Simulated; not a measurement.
# O2F4Ti4, PBE: a self-consistent calculation at fixed positions

Program: an electronic-structure code (development build), plane waves with its own PAW datasets. The cell is a known structure type with other elements put in, at an estimated volume. It was generated, and needn't be a real material.

## Input

Lengths are in Å, energies in eV and positions fractional. Keys for the starting density, mixing and convergence are left out.

```yaml
crystal:
  lattice:
    - [4.12028382, 3.57954098, 0.0]
    - [4.12028382, -3.57954098, 0.0]
    - [0.61821102, 0.0, -4.45523417]
  atoms:
    - { symbol: O, position: [0.392, 0.392, 0.697] }
    - { symbol: O, position: [0.608, 0.608, 0.303] }
    - { symbol: F, position: [0.854, 0.496, 0.801] }
    - { symbol: F, position: [0.504, 0.146, 0.199] }
    - { symbol: F, position: [0.146, 0.504, 0.199] }
    - { symbol: F, position: [0.496, 0.854, 0.801] }
    - { symbol: Ti, position: [0.2964, 0.7036, 0.5], spin: 1.0 }
    - { symbol: Ti, position: [0.7036, 0.2964, 0.5], spin: 1.0 }
    - { symbol: Ti, position: [0.2167, 0.2167, 0.9857], spin: 1.0 }
    - { symbol: Ti, position: [0.7833, 0.7833, 0.0143], spin: 1.0 }
kpoints:
  mp_grid: { grid: [4, 4, 4], shift: [0.0, 0.0, 0.0] }
magnetization:
  spin_polarized: true
scf:
  occupations: { method: fermi_dirac }
hamiltonian:
  pseudopotentials: { kind: paw }
  xc: pbe
basis:
  ecutwfc: 420
```

## Result

- Free energy: -14372.5984 eV per cell, -1437.2598 eV per atom (its zero depends on the PAW datasets)
- Energy extrapolated to zero smearing: -14372.4642 eV per cell
- Valence electrons: 88
- k-points at the start of the run: 24
- Spin: collinear
- Total spin moment of the cell: about 5.0 μB

Electrons near each atom are the smooth valence density's integral over a sphere (radii in Å: O 0.95, F 0.96, Ti 1.40). The spheres may overlap, only waves up to 11 Å⁻¹ are summed, and the values aren't ionic charges. The spin moments are the program's own, from other spheres that don't overlap.

| Atom | Electrons | Spin moment, μB |
|---|---|---|
| O 1 | 5.90 | -0.04 |
| O 2 | 5.90 | -0.04 |
| F 3 | 6.76 | 0.02 |
| F 4 | 6.76 | 0.02 |
| F 5 | 6.76 | 0.02 |
| F 6 | 6.76 | 0.02 |
| Ti 7 | 11.47 | 0.78 |
| Ti 8 | 11.47 | 0.78 |
| Ti 9 | 11.64 | 0.66 |
| Ti 10 | 11.64 | 0.66 |

Long-wave Fourier components of the smooth valence density, as its integral over the cell times exp(-iG·r), in electrons:

| h k l | d, Å | Re | Im |
|---|---|---|---|
| 0 1 0 | 5.382 | -15.1 | 0.00 |
| 1 0 0 | 5.382 | -15.1 | 0.00 |
| 0 0 1 | 4.455 | 4.33 | 0.00 |
| 1 1 0 | 4.081 | -10.3 | 0.00 |
| 0 1 1 | 3.596 | 7.92 | 0.00 |
| 1 0 1 | 3.596 | 7.92 | 0.00 |
| 1 -1 0 | 3.579 | -1.73 | 0.00 |
| 0 1 -1 | 3.289 | 9.96 | 0.00 |
| 1 0 -1 | 3.289 | 9.96 | 0.00 |
| 1 1 1 | 3.239 | -24.9 | 0.00 |
| 1 1 -1 | 2.822 | -39.5 | 0.00 |
| 1 -1 1 | 2.791 | 18.1 | 0.00 |
| 1 -1 -1 | 2.791 | 18.1 | 0.00 |
| 0 2 0 | 2.691 | -13.9 | 0.00 |

This state isn't known to be the ground state.
